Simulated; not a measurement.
# As3Sn4, HSE06: a self-consistent calculation at fixed positions

Program: an electronic-structure code (development build), plane waves with its own PAW datasets. The cell matches entry 1010003 of the Crystallography Open Database, at 1.030 times its volume per atom.

## Input

Lengths are in Å, energies in eV and positions fractional. Keys for the starting density, mixing and convergence are left out.

```yaml
crystal:
  lattice:
    - [0.688356, -4.065499, 0.0]
    - [0.0, 2.091019, -3.553836]
    - [12.349773, 0.0, 0.0]
  atoms:
    - { symbol: As, position: [0.0, 0.0, 0.0] }
    - { symbol: Sn, position: [0.7142, 0.8571, 0.4287] }
    - { symbol: Sn, position: [0.2858, 0.1429, 0.5713] }
    - { symbol: Sn, position: [0.4286, 0.7143, 0.8571] }
    - { symbol: Sn, position: [0.5714, 0.2857, 0.1429] }
    - { symbol: As, position: [0.1428, 0.5714, 0.2858] }
    - { symbol: As, position: [0.8572, 0.4286, 0.7142] }
kpoints:
  mp_grid: { grid: [3, 3, 1], shift: [0, 0, 0] }
magnetization:
  spin_polarized: false
scf:
  occupations: { method: fermi_dirac, width: 0.0349 }
hamiltonian:
  pseudopotentials: { kind: paw }
  xc: hse06
basis:
  ecutwfc: 420
```

## Result

The hybrid ran on the mesh above. Its free energy and density were then corrected to a 5×5×2 mesh, by adding the change that a PBE run showed between the two meshes.

- Free energy: -38684.8887 eV per cell, -5526.4127 eV per atom (its zero depends on the PAW datasets)
- Valence electrons: 101
- k-points at the start of the run: 4
- Spin: not polarised

Electrons near each atom are the smooth valence density's integral over a sphere (radii in Å: As 1.40, Sn 1.40). The spheres may overlap, only waves up to 11 Å⁻¹ are summed, and the values aren't ionic charges.

| Atom | Electrons |
|---|---|
| As 1 | 13.94 |
| Sn 2 | 12.18 |
| Sn 3 | 12.18 |
| Sn 4 | 12.06 |
| Sn 5 | 12.06 |
| As 6 | 13.92 |
| As 7 | 13.92 |

Long-wave Fourier components of the smooth valence density, as its integral over the cell times exp(-iG·r), in electrons:

| h k l | d, Å | Re | Im |
|---|---|---|---|
| 0 0 1 | 12.118 | 0.61 | 0.00 |
| 0 0 2 | 6.059 | -1.14 | 0.00 |
| 0 0 3 | 4.039 | 4.04 | 0.00 |
| 1 0 1 | 3.554 | -1.47 | 0.00 |
| 0 1 0 | 3.554 | -1.47 | 0.00 |
| 1 -1 0 | 3.554 | -1.47 | 0.00 |
| 1 0 0 | 3.504 | 4.23 | 0.00 |
| 1 -1 1 | 3.504 | 4.21 | 0.00 |
| 0 1 1 | 3.504 | 4.21 | 0.00 |
| 1 0 2 | 3.324 | 1.07 | 0.00 |
| 1 -1 -1 | 3.324 | 1.07 | 0.00 |
| 0 1 -1 | 3.324 | 1.07 | 0.00 |
| 1 0 -1 | 3.205 | 4.34 | 0.00 |
| 1 -1 2 | 3.205 | 4.35 | 0.00 |

This state isn't known to be the ground state.
